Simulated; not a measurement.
# O6Cr2Eu2, r2SCAN +U: a self-consistent calculation at fixed positions

Program: an electronic-structure code (development build), plane waves with its own PAW datasets. The cell is a known structure type with other elements put in, at an estimated volume. It was generated, and needn't be a real material.

## Input

Lengths are in Å, energies in eV and positions fractional. Keys for the starting density, mixing and convergence are left out.

```yaml
crystal:
  lattice:
    - [3.973212, 0.0, 3.973212]
    - [0.0, 3.973212, 0.0]
    - [3.973212, 0.0, -3.973212]
  atoms:
    - { symbol: O, position: [0.25, 0.5, 0.25] }
    - { symbol: O, position: [0.75, 0.5, 0.75] }
    - { symbol: O, position: [0.25, 0.5, 0.75] }
    - { symbol: O, position: [0.75, 0.5, 0.25] }
    - { symbol: O, position: [0.0, 0.0, 0.5] }
    - { symbol: O, position: [0.5, 0.0, 0.0] }
    - { symbol: Cr, position: [0.0, 0.5, 0.5], spin: 3.0 }
    - { symbol: Cr, position: [0.5, 0.5, 0.0], spin: -3.0 }
    - { symbol: Eu, position: [0.0, 0.0, 0.0], spin: 7.0 }
    - { symbol: Eu, position: [0.5, 0.0, 0.5], spin: -7.0 }
kpoints:
  mp_grid: { grid: [3, 5, 3], shift: [0.0, 0.5, 0.0] }
magnetization:
  spin_polarized: true
scf:
  occupations: { method: cold, width: 0.0198 }
hamiltonian:
  pseudopotentials: { kind: paw }
  xc: r2scan
  hubbard:
    projectors: all-electron-ortho-atomic
    sites:
      - { species: Cr, l: d, u_eff: 1.52 }
      - { species: Eu, l: f, u_eff: 3.67 }
    double_counting: amf
basis:
  ecutwfc: 500
```

## Result

- Free energy: -27754.3982 eV per cell, -2775.4398 eV per atom (its zero depends on the PAW datasets)
- Energy extrapolated to zero smearing: -27754.3979 eV per cell
- Valence electrons: 98
- k-points at the start of the run: 23 (the crystal's symmetry wasn't imposed)
- Spin: collinear
- Total spin moment of the cell: about 0.0 μB

Electrons near each atom are the smooth valence density's integral over a sphere (radii in Å: O 0.95, Cr 1.40, Eu 1.40). The spheres may overlap, only waves up to 11 Å⁻¹ are summed, and the values aren't ionic charges. The spin moments are the program's own, from other spheres that don't overlap.

| Atom | Electrons | Spin moment, μB |
|---|---|---|
| O 1 | 5.71 | 0.00 |
| O 2 | 5.71 | 0.00 |
| O 3 | 5.72 | 0.00 |
| O 4 | 5.72 | 0.00 |
| O 5 | 5.71 | 0.02 |
| O 6 | 5.71 | -0.02 |
| Cr 7 | 14.03 | 2.24 |
| Cr 8 | 14.03 | -2.24 |
| Eu 9 | 14.37 | 0.17 |
| Eu 10 | 14.37 | -0.17 |

Long-wave Fourier components of the smooth valence density, as the integral over the cell of the density times exp(-iG·r), in electrons:

| h k l | d, Å | Re | Im |
|---|---|---|---|
| 0 1 0 | 3.973 | -8.57 | 0.00 |
| 1 0 1 | 3.973 | -8.54 | 0.00 |
| 1 0 -1 | 3.973 | -8.56 | 0.00 |
| 0 0 2 | 2.809 | 26.9 | 0.00 |
| 1 1 1 | 2.809 | 26.9 | 0.00 |
| 1 1 -1 | 2.809 | 26.9 | 0.00 |
| 1 -1 1 | 2.809 | 26.9 | 0.00 |
| 1 -1 -1 | 2.809 | 26.9 | 0.00 |
| 2 0 0 | 2.809 | 26.9 | 0.00 |
| 0 1 2 | 2.294 | 20.8 | 0.00 |
| 0 1 -2 | 2.294 | 20.8 | 0.00 |
| 2 1 0 | 2.294 | 20.8 | 0.00 |
| 2 -1 0 | 2.294 | 20.8 | 0.00 |
| 0 2 0 | 1.987 | 42.6 | 0.00 |

This state isn't known to be the ground state.
